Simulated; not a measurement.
# Si2P2Ta2, r2SCAN: a self-consistent calculation at fixed positions

Program: an electronic-structure code (development build), plane waves with its own PAW datasets. The cell is a known structure type with other elements put in, then strained and with its atoms displaced. It was generated, and needn't be a real material.

## Input

Lengths are in Å, energies in eV and positions fractional. Keys for the starting density, mixing and convergence are left out.

```yaml
crystal:
  lattice:
    - [3.292401, 0.026204, -0.03207]
    - [0.026204, 3.304437, -0.024209]
    - [-0.072013, -0.054361, 7.547969]
  atoms:
    - { symbol: Si, position: [0.03051, 0.0042, 0.01112] }
    - { symbol: Si, position: [0.475814, 0.52839, 0.013403] }
    - { symbol: P, position: [0.545936, 0.035273, 0.604373] }
    - { symbol: P, position: [0.014024, 0.497057, 0.378599] }
    - { symbol: Ta, position: [0.516815, 0.983796, 0.257731] }
    - { symbol: Ta, position: [0.014535, 0.508029, 0.736464] }
kpoints:
  mp_grid: { grid: [6, 5, 3], shift: [0.0, 0.0, 0.0] }
magnetization:
  spin_polarized: false
scf:
  occupations: { method: fermi_dirac, width: 0.0213 }
  lower_state_search: "off"
hamiltonian:
  pseudopotentials: { kind: paw }
  xc: r2scan
basis:
  ecutwfc: 500
```

## Result

- Free energy: -22687.5261 eV per cell, -3781.2543 eV per atom (its zero depends on the PAW datasets)
- Energy extrapolated to zero smearing: -22687.5252 eV per cell
- Valence electrons: 44
- k-points at the start of the run: 46
- Spin: not polarised

Electrons near each atom are the smooth valence density's integral over a sphere (radii in Å: Si 1.40, P 1.39, Ta 1.40). The spheres may overlap, only waves up to 11 Å⁻¹ are summed, and the values aren't ionic charges.

| Atom | Electrons |
|---|---|
| Si 1 | 4.38 |
| Si 2 | 4.41 |
| P 3 | 4.99 |
| P 4 | 5.01 |
| Ta 5 | 11.88 |
| Ta 6 | 11.55 |

Long-wave Fourier components of the smooth valence density, as its integral over the cell times exp(-iG·r), in electrons:

| h k l | d, Å | Re | Im |
|---|---|---|---|
| 0 0 1 | 7.546 | -1.43 | -0.88 |
| 0 0 2 | 3.773 | -12.1 | -1.10 |
| 0 1 0 | 3.304 | 0.00 | 0.86 |
| 1 0 0 | 3.292 | 0.02 | 0.02 |
| 0 1 -1 | 3.042 | -0.44 | 11.5 |
| 1 0 -1 | 3.038 | -1.03 | -11.8 |
| 0 1 1 | 3.011 | 0.80 | -10.4 |
| 1 0 1 | 2.996 | 0.65 | 10.2 |
| 0 0 3 | 2.515 | 4.32 | 0.05 |
| 1 0 -2 | 2.504 | -0.40 | -1.11 |
| 0 1 -2 | 2.503 | 0.38 | 0.12 |
| 0 1 2 | 2.468 | -0.04 | -1.47 |
| 1 0 2 | 2.457 | 0.12 | 0.49 |
| 1 1 0 | 2.350 | -10.1 | 1.05 |

This state isn't known to be the ground state.
